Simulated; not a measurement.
# Co2F2O6, r2SCAN: a self-consistent calculation at fixed positions

Program: an electronic-structure code (development build), plane waves with its own PAW datasets. The cell is a known structure type with other elements put in, at an estimated volume. It was generated, and needn't be a real material.

## Input

Lengths are in Å, energies in eV and positions fractional. Keys for the starting density, mixing and convergence are left out.

```yaml
crystal:
  lattice:
    - [4.59441647, 0.0, 0.0]
    - [-2.29720823, 3.97888316, 0.0]
    - [-2.29720823, 1.32629405, 5.00149126]
  atoms:
    - { symbol: Co, position: [0.0, 0.0, 0.0] }
    - { symbol: Co, position: [0.5, 0.5, 0.5] }
    - { symbol: F, position: [0.25, 0.75, 0.75] }
    - { symbol: F, position: [0.75, 0.25, 0.25] }
    - { symbol: O, position: [0.5264, 0.75, 0.75] }
    - { symbol: O, position: [0.25, 0.0264, 0.75] }
    - { symbol: O, position: [0.9736, 0.4736, 0.75] }
    - { symbol: O, position: [0.4736, 0.25, 0.25] }
    - { symbol: O, position: [0.75, 0.9736, 0.25] }
    - { symbol: O, position: [0.0264, 0.5264, 0.25] }
kpoints:
  mp_grid: { grid: [5, 5, 4], shift: [0.5, 0.5, 0.5] }
magnetization:
  spin_polarized: false
scf:
  occupations: { method: fermi_dirac }
  lower_state_search: "off"
hamiltonian:
  pseudopotentials: { kind: paw }
  xc: r2scan
basis:
  ecutwfc: 500
```

## Result

- Free energy: -15249.2167 eV per cell, -1524.9217 eV per atom (its zero depends on the PAW datasets)
- Energy extrapolated to zero smearing: -15249.1241 eV per cell
- Valence electrons: 84
- k-points at the start of the run: 30
- Spin: not polarised

Electrons near each atom are the smooth valence density's integral over a sphere (radii in Å: Co 1.39, F 0.96, O 0.95). The spheres may overlap, only waves up to 11 Å⁻¹ are summed, and the values aren't ionic charges.

| Atom | Electrons |
|---|---|
| Co 1 | 16.56 |
| Co 2 | 16.56 |
| F 3 | 7.84 |
| F 4 | 7.84 |
| O 5 | 6.05 |
| O 6 | 6.05 |
| O 7 | 6.05 |
| O 8 | 6.05 |
| O 9 | 6.05 |
| O 10 | 6.05 |

Long-wave Fourier components of the smooth valence density, as its integral over the cell times exp(-iG·r), in electrons:

| h k l | d, Å | Re | Im |
|---|---|---|---|
| 1 0 -1 | 3.515 | 9.90 | 0.00 |
| 1 -1 0 | 3.515 | 9.90 | 0.00 |
| 0 1 1 | 3.515 | 9.90 | 0.00 |
| 0 1 -1 | 2.729 | 38.5 | 0.00 |
| 1 0 1 | 2.729 | 38.5 | 0.00 |
| 1 -1 -2 | 2.729 | 38.5 | 0.00 |
| 0 0 2 | 2.501 | -8.59 | 0.00 |
| 1 -2 -1 | 2.297 | 20.6 | 0.00 |
| 1 1 0 | 2.297 | 20.6 | 0.00 |
| 2 -1 -1 | 2.297 | 20.6 | 0.00 |
| 1 1 1 | 2.087 | 14.6 | 0.00 |
| 1 -2 0 | 2.087 | 14.6 | 0.00 |
| 1 -2 -2 | 2.087 | -14.6 | 0.00 |
| 2 -1 0 | 2.087 | -14.6 | 0.00 |

This state isn't known to be the ground state.
